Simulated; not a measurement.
# Be2Rb2Te8Pb, a composed functional: a self-consistent calculation at fixed positions

Program: an electronic-structure code (development build), plane waves with its own PAW datasets. The cell is a known structure type with other elements put in, then strained and with its atoms displaced. It was generated, and needn't be a real material.

## Input

Lengths are in Å, energies in eV and positions fractional. Keys for the starting density, mixing and convergence are left out.

```yaml
crystal:
  lattice:
    - [6.852715, -0.010478, -0.008034]
    - [-3.435432, 5.870721, 0.002872]
    - [-3.439447, 1.958738, 8.459]
  atoms:
    - { symbol: Be, position: [0.406335, 0.600973, 0.216945] }
    - { symbol: Be, position: [0.590487, 0.413728, 0.779422] }
    - { symbol: Rb, position: [0.210354, 0.794163, 0.617097] }
    - { symbol: Rb, position: [0.795985, 0.193336, 0.382256] }
    - { symbol: Te, position: [0.321875, 0.669488, 0.992994] }
    - { symbol: Te, position: [0.661454, 0.323992, 0.012767] }
    - { symbol: Pb, position: [0.989473, 0.99448, 0.005102] }
    - { symbol: Te, position: [0.289817, 0.730482, 0.289979] }
    - { symbol: Te, position: [0.287648, 0.265779, 0.29367] }
    - { symbol: Te, position: [0.724787, 0.72296, 0.286979] }
    - { symbol: Te, position: [0.719146, 0.271156, 0.698957] }
    - { symbol: Te, position: [0.259491, 0.276761, 0.695527] }
    - { symbol: Te, position: [0.725399, 0.738023, 0.708346] }
kpoints:
  mp_grid: { grid: [3, 3, 2], shift: [0.0, 0.5, 0.5] }
magnetization:
  spin_polarized: false
scf:
  occupations: { method: fermi_dirac, width: 0.0195 }
  lower_state_search: "off"
hamiltonian:
  pseudopotentials: { kind: paw }
  xc: { exchange: r2scan, correlation: pbesol }
basis:
  ecutwfc: 500
```

## Result

- Free energy: -74715.3946 eV per cell, -5747.3380 eV per atom (its zero depends on the PAW datasets)
- Energy extrapolated to zero smearing: -74715.3868 eV per cell
- Valence electrons: 164
- k-points at the start of the run: 9
- Spin: not polarised

Electrons near each atom are the smooth valence density's integral over a sphere (radii in Å: Be 1.31, Rb 1.40, Te 1.40, Pb 1.40). The spheres may overlap, only waves up to 11 Å⁻¹ are summed, and the values aren't ionic charges.

| Atom | Electrons |
|---|---|
| Be 1 | 5.33 |
| Be 2 | 4.58 |
| Rb 3 | 7.56 |
| Rb 4 | 7.57 |
| Te 5 | 14.32 |
| Te 6 | 14.26 |
| Pb 7 | 11.85 |
| Te 8 | 14.39 |
| Te 9 | 14.34 |
| Te 10 | 14.40 |
| Te 11 | 14.25 |
| Te 12 | 14.31 |
| Te 13 | 14.38 |

Long-wave Fourier components of the smooth valence density, as its integral over the cell times exp(-iG·r), in electrons:

| h k l | d, Å | Re | Im |
|---|---|---|---|
| 0 0 1 | 8.455 | 6.54 | -1.66 |
| 1 -1 -1 | 5.772 | -13.2 | -0.07 |
| 1 0 0 | 5.752 | -14.6 | 0.21 |
| 0 1 0 | 5.715 | -9.72 | 0.41 |
| 1 -1 0 | 5.364 | 14.2 | 1.70 |
| 1 0 -1 | 5.361 | 14.8 | -2.10 |
| 0 1 1 | 5.323 | 14.1 | 2.16 |
| 1 -1 -2 | 4.333 | -16.4 | -0.71 |
| 1 0 1 | 4.318 | -15.8 | 3.24 |
| 0 1 -1 | 4.307 | -16.8 | 2.46 |
| 0 0 2 | 4.228 | -28.1 | -4.88 |
| 1 0 -2 | 3.853 | 7.64 | -0.14 |
| 1 -1 1 | 3.850 | 5.84 | -1.02 |
| 0 1 2 | 3.836 | 3.47 | -1.62 |

This state isn't known to be the ground state.
